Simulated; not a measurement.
# Ag2Ga2Se4, PBE: a self-consistent calculation at fixed positions

Program: an electronic-structure code (development build), plane waves with its own PAW datasets. The cell is a known structure type with other elements put in, at an estimated volume. It was generated, and needn't be a real material.

## Input

Lengths are in Å, energies in eV and positions fractional. Keys for the starting density, mixing and convergence are left out.

```yaml
crystal:
  lattice:
    - [0.0, 5.708796, 0.0]
    - [5.708796, 0.0, 0.0]
    - [2.854398, 2.854398, -5.601003]
  atoms:
    - { symbol: Ag, position: [0.0, 0.0, 0.0] }
    - { symbol: Ag, position: [0.75, 0.25, 0.5] }
    - { symbol: Ga, position: [0.5, 0.5, 0.0] }
    - { symbol: Ga, position: [0.25, 0.75, 0.5] }
    - { symbol: Se, position: [0.375, 0.37562, 0.75] }
    - { symbol: Se, position: [0.62438, 0.125, 0.25] }
    - { symbol: Se, position: [0.875, 0.87438, 0.75] }
    - { symbol: Se, position: [0.12562, 0.625, 0.25] }
kpoints:
  mp_grid: { grid: [4, 4, 3], shift: [0.5, 0.5, 0.0] }
magnetization:
  spin_polarized: false
scf:
  occupations: { method: methfessel_paxton, width: 0.0151 }
  lower_state_search: "off"
hamiltonian:
  pseudopotentials: { kind: paw }
  xc: pbe
basis:
  ecutwfc: 420
```

## Result

- Free energy: -44626.1209 eV per cell, -5578.2651 eV per atom (its zero depends on the PAW datasets)
- Energy extrapolated to zero smearing: -44626.1209 eV per cell
- Valence electrons: 128
- k-points at the start of the run: 16
- Spin: not polarised

Electrons near each atom are the smooth valence density's integral over a sphere (radii in Å: Ag 1.40, Ga 1.40, Se 1.40). The spheres may overlap, only waves up to 11 Å⁻¹ are summed, and the values aren't ionic charges.

| Atom | Electrons |
|---|---|
| Ag 1 | 18.32 |
| Ag 2 | 18.32 |
| Ga 3 | 12.07 |
| Ga 4 | 12.07 |
| Se 5 | 15.20 |
| Se 6 | 15.20 |
| Se 7 | 15.20 |
| Se 8 | 15.20 |

Long-wave Fourier components of the smooth valence density, as its integral over the cell times exp(-iG·r), in electrons:

| h k l | d, Å | Re | Im |
|---|---|---|---|
| 0 1 0 | 5.086 | 5.09 | -5.09 |
| 0 1 1 | 5.086 | 5.09 | 5.09 |
| 1 0 0 | 5.086 | 5.09 | 5.09 |
| 1 0 1 | 5.086 | 5.09 | -5.09 |
| 1 1 0 | 3.275 | 45.7 | 45.9 |
| 1 1 2 | 3.275 | 45.7 | -45.9 |
| 1 -1 1 | 3.275 | 45.7 | 45.9 |
| 1 -1 -1 | 3.275 | 45.7 | -45.9 |
| 0 1 2 | 3.125 | 3.91 | -3.91 |
| 0 1 -1 | 3.125 | 3.91 | 3.91 |
| 1 0 2 | 3.125 | 3.91 | 3.91 |
| 1 0 -1 | 3.125 | 3.91 | -3.91 |
| 0 2 1 | 2.854 | -0.19 | 0.00 |
| 2 0 1 | 2.854 | -0.19 | 0.00 |

This state isn't known to be the ground state.
